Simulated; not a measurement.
# Sb2W6, a composed functional: a self-consistent calculation at fixed positions

Program: an electronic-structure code (development build), plane waves with its own PAW datasets. The cell is a known structure type with other elements put in, at an estimated volume. It was generated, and needn't be a real material.

## Input

Lengths are in Å, energies in eV and positions fractional. Keys for the starting density, mixing and convergence are left out.

```yaml
crystal:
  lattice:
    - [4.99442881, 0.0, 0.0]
    - [-2.4972144, 4.3253059, 0.0]
    - [0.0, 0.0, 8.85660033]
  atoms:
    - { symbol: Sb, position: [0.3333, 0.6667, 0.25] }
    - { symbol: Sb, position: [0.6666, 0.3333, 0.75] }
    - { symbol: W, position: [0.0, 0.0, 0.25] }
    - { symbol: W, position: [0.0, 0.0, 0.75] }
    - { symbol: W, position: [0.3333, 0.6667, 0.583] }
    - { symbol: W, position: [0.6666, 0.3333, 0.083] }
    - { symbol: W, position: [0.3333, 0.6667, 0.917] }
    - { symbol: W, position: [0.6667, 0.3334, 0.417] }
kpoints:
  mp_grid: { grid: [4, 4, 2], shift: [0.0, 0.0, 0.0] }
magnetization:
  spin_polarized: false
scf:
  occupations: { method: cold, width: 0.033 }
  lower_state_search: "off"
hamiltonian:
  pseudopotentials: { kind: paw }
  xc: { exchange: { pbe: 0.13, b88: 0.87 }, correlation: lda }
basis:
  ecutwfc: 420
```

## Result

- Free energy: -76125.3560 eV per cell, -9515.6695 eV per atom (its zero depends on the PAW datasets)
- Energy extrapolated to zero smearing: -76125.3525 eV per cell
- Valence electrons: 114
- k-points at the start of the run: 20
- Spin: not polarised

Electrons near each atom are the smooth valence density's integral over a sphere (radii in Å: Sb 1.40, W 1.40). The spheres may overlap, only waves up to 11 Å⁻¹ are summed, and the values aren't ionic charges.

| Atom | Electrons |
|---|---|
| Sb 1 | 13.21 |
| Sb 2 | 13.21 |
| W 3 | 12.06 |
| W 4 | 12.06 |
| W 5 | 12.01 |
| W 6 | 12.01 |
| W 7 | 12.01 |
| W 8 | 12.01 |

Long-wave Fourier components of the smooth valence density, as its integral over the cell times exp(-iG·r), in electrons:

| h k l | d, Å | Re | Im |
|---|---|---|---|
| 0 0 2 | 4.428 | -22.7 | 0.00 |
| 0 1 0 | 4.325 | -11.2 | 0.00 |
| 1 0 0 | 4.325 | -11.2 | -0.01 |
| 1 -1 0 | 4.325 | -11.2 | -0.01 |
| 0 1 1 | 3.887 | 2.32 | 0.00 |
| 0 1 -1 | 3.887 | -2.31 | -0.01 |
| 1 0 1 | 3.887 | -2.32 | -0.01 |
| 1 0 -1 | 3.887 | 2.31 | 0.00 |
| 1 -1 1 | 3.887 | 2.32 | 0.00 |
| 1 -1 -1 | 3.887 | -2.32 | 0.00 |
| 0 1 2 | 3.094 | -13.5 | 0.00 |
| 0 1 -2 | 3.094 | -13.5 | 0.00 |
| 1 0 2 | 3.094 | -13.5 | 0.01 |
| 1 0 -2 | 3.094 | -13.5 | 0.00 |

This state isn't known to be the ground state.
